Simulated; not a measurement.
# Ca2Bi4, PBE: a self-consistent calculation at fixed positions

Program: an electronic-structure code (development build), plane waves with its own PAW datasets. The cell is disordered. It was generated, and needn't be a real material.

## Input

Lengths are in Å, energies in eV and positions fractional. Keys for the starting density, mixing and convergence are left out.

```yaml
crystal:
  lattice:
    - [6.300448, -0.366119, -0.801316]
    - [0.308865, 5.161495, 0.56736]
    - [-0.663441, 0.077985, 5.908356]
  atoms:
    - { symbol: Ca, position: [0.157773, 0.420543, 0.091171] }
    - { symbol: Ca, position: [0.370896, 0.968414, 0.849241] }
    - { symbol: Bi, position: [0.652833, 0.462906, 0.710188] }
    - { symbol: Bi, position: [0.376481, 0.87694, 0.364686] }
    - { symbol: Bi, position: [0.702501, 0.536125, 0.216711] }
    - { symbol: Bi, position: [0.878889, 0.943542, 0.8948] }
kpoints:
  mp_grid: { grid: [3, 4, 3], shift: [0.5, 0.5, 0.5] }
magnetization:
  spin_polarized: false
scf:
  occupations: { method: fermi_dirac }
  lower_state_search: "off"
hamiltonian:
  pseudopotentials: { kind: paw }
  xc: pbe
basis:
  ecutwfc: 420
```

## Result

- Free energy: -53219.7583 eV per cell, -8869.9597 eV per atom (its zero depends on the PAW datasets)
- Energy extrapolated to zero smearing: -53219.6927 eV per cell
- Valence electrons: 80
- k-points at the start of the run: 18
- Spin: not polarised

Electrons near each atom are the smooth valence density's integral over a sphere (radii in Å: Ca 1.40, Bi 1.40). The spheres may overlap, only waves up to 11 Å⁻¹ are summed, and the values aren't ionic charges.

| Atom | Electrons |
|---|---|
| Ca 1 | 8.51 |
| Ca 2 | 8.57 |
| Bi 3 | 12.96 |
| Bi 4 | 13.00 |
| Bi 5 | 12.93 |
| Bi 6 | 12.98 |

Long-wave Fourier components of the smooth valence density, as its integral over the cell times exp(-iG·r), in electrons:

| h k l | d, Å | Re | Im |
|---|---|---|---|
| 1 0 0 | 6.181 | -12.0 | 9.24 |
| 0 0 1 | 5.739 | 12.7 | 0.31 |
| 0 1 0 | 5.167 | -2.53 | 10.1 |
| 1 0 -1 | 4.811 | 21.5 | 1.26 |
| 0 1 1 | 4.081 | 6.97 | 6.49 |
| 1 1 0 | 3.995 | 2.94 | -20.5 |
| 1 -1 0 | 3.934 | 1.70 | -11.3 |
| 1 0 1 | 3.783 | 4.24 | 3.72 |
| 1 -1 -1 | 3.679 | 5.16 | -0.59 |
| 0 1 -1 | 3.637 | -2.60 | -11.3 |
| 1 1 -1 | 3.382 | 4.04 | 2.52 |
| 1 1 1 | 3.185 | -12.7 | 18.6 |
| 2 0 0 | 3.090 | -11.4 | 4.68 |
| 2 0 -1 | 3.037 | 0.85 | -4.22 |

This state isn't known to be the ground state.
